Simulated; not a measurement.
# Er4Co2B4, PBE: a self-consistent calculation at fixed positions

Program: an electronic-structure code (development build), plane waves with its own PAW datasets. The cell is a known structure type with other elements put in, then strained and with its atoms displaced. It was generated, and needn't be a real material.

## Input

Lengths are in Å, energies in eV and positions fractional. Keys for the starting density, mixing and convergence are left out.

```yaml
crystal:
  lattice:
    - [0.185736, 3.764571, 0.014599]
    - [4.51534, -1.650116, -0.087038]
    - [-0.13425, 1.833287, -8.143652]
  atoms:
    - { symbol: Er, position: [0.99831, 0.669308, 0.666432] }
    - { symbol: Er, position: [0.002896, 0.321126, 0.329347] }
    - { symbol: Co, position: [0.268315, 0.914062, 0.371317] }
    - { symbol: Co, position: [0.727909, 0.083177, 0.626497] }
    - { symbol: B, position: [0.490655, 0.855441, 0.878056] }
    - { symbol: B, position: [0.504613, 0.156269, 0.122259] }
    - { symbol: B, position: [0.356199, 0.280943, 0.56411] }
    - { symbol: B, position: [0.642887, 0.729999, 0.434586] }
    - { symbol: Er, position: [0.172964, 0.263874, 0.894773] }
    - { symbol: Er, position: [0.814488, 0.735908, 0.112214] }
kpoints:
  mp_grid: { grid: [5, 4, 3], shift: [0.5, 0.0, 0.0] }
magnetization:
  spin_polarized: false
scf:
  occupations: { method: fermi_dirac }
  lower_state_search: "off"
hamiltonian:
  pseudopotentials: { kind: paw }
  xc: pbe
basis:
  ecutwfc: 420
```

## Result

- Free energy: -59220.6913 eV per cell, -5922.0691 eV per atom (its zero depends on the PAW datasets)
- Energy extrapolated to zero smearing: -59219.7286 eV per cell
- Valence electrons: 134
- k-points at the start of the run: 31
- Spin: not polarised

Electrons near each atom are the smooth valence density's integral over a sphere (radii in Å: Er 1.40, Co 1.39, B 1.15). The spheres may overlap, only waves up to 11 Å⁻¹ are summed, and the values aren't ionic charges.

| Atom | Electrons |
|---|---|
| Er 1 | 20.32 |
| Er 2 | 20.34 |
| Co 3 | 17.11 |
| Co 4 | 17.07 |
| B 5 | 2.59 |
| B 6 | 2.62 |
| B 7 | 2.72 |
| B 8 | 2.76 |
| Er 9 | 20.19 |
| Er 10 | 20.20 |

Long-wave Fourier components of the smooth valence density, as its integral over the cell times exp(-iG·r), in electrons:

| h k l | d, Å | Re | Im |
|---|---|---|---|
| 0 0 1 | 8.153 | -11.9 | -1.15 |
| 0 1 0 | 4.592 | 7.83 | -0.35 |
| 0 0 2 | 4.077 | -9.01 | -0.78 |
| 0 1 -1 | 4.018 | -14.1 | -0.12 |
| 0 1 1 | 3.984 | -4.73 | -1.37 |
| 1 0 0 | 3.525 | 36.7 | 0.32 |
| 1 0 1 | 3.505 | -3.56 | 0.03 |
| 1 -1 0 | 3.292 | -2.57 | 1.44 |
| 1 -1 1 | 3.285 | 32.7 | -0.75 |
| 0 1 -2 | 3.063 | -28.2 | -1.60 |
| 0 1 2 | 3.034 | 38.9 | 0.30 |
| 1 0 -1 | 3.020 | -2.01 | -0.12 |
| 1 0 2 | 2.982 | 35.9 | 0.16 |
| 1 -1 -1 | 2.864 | 34.3 | 2.26 |

This state isn't known to be the ground state.
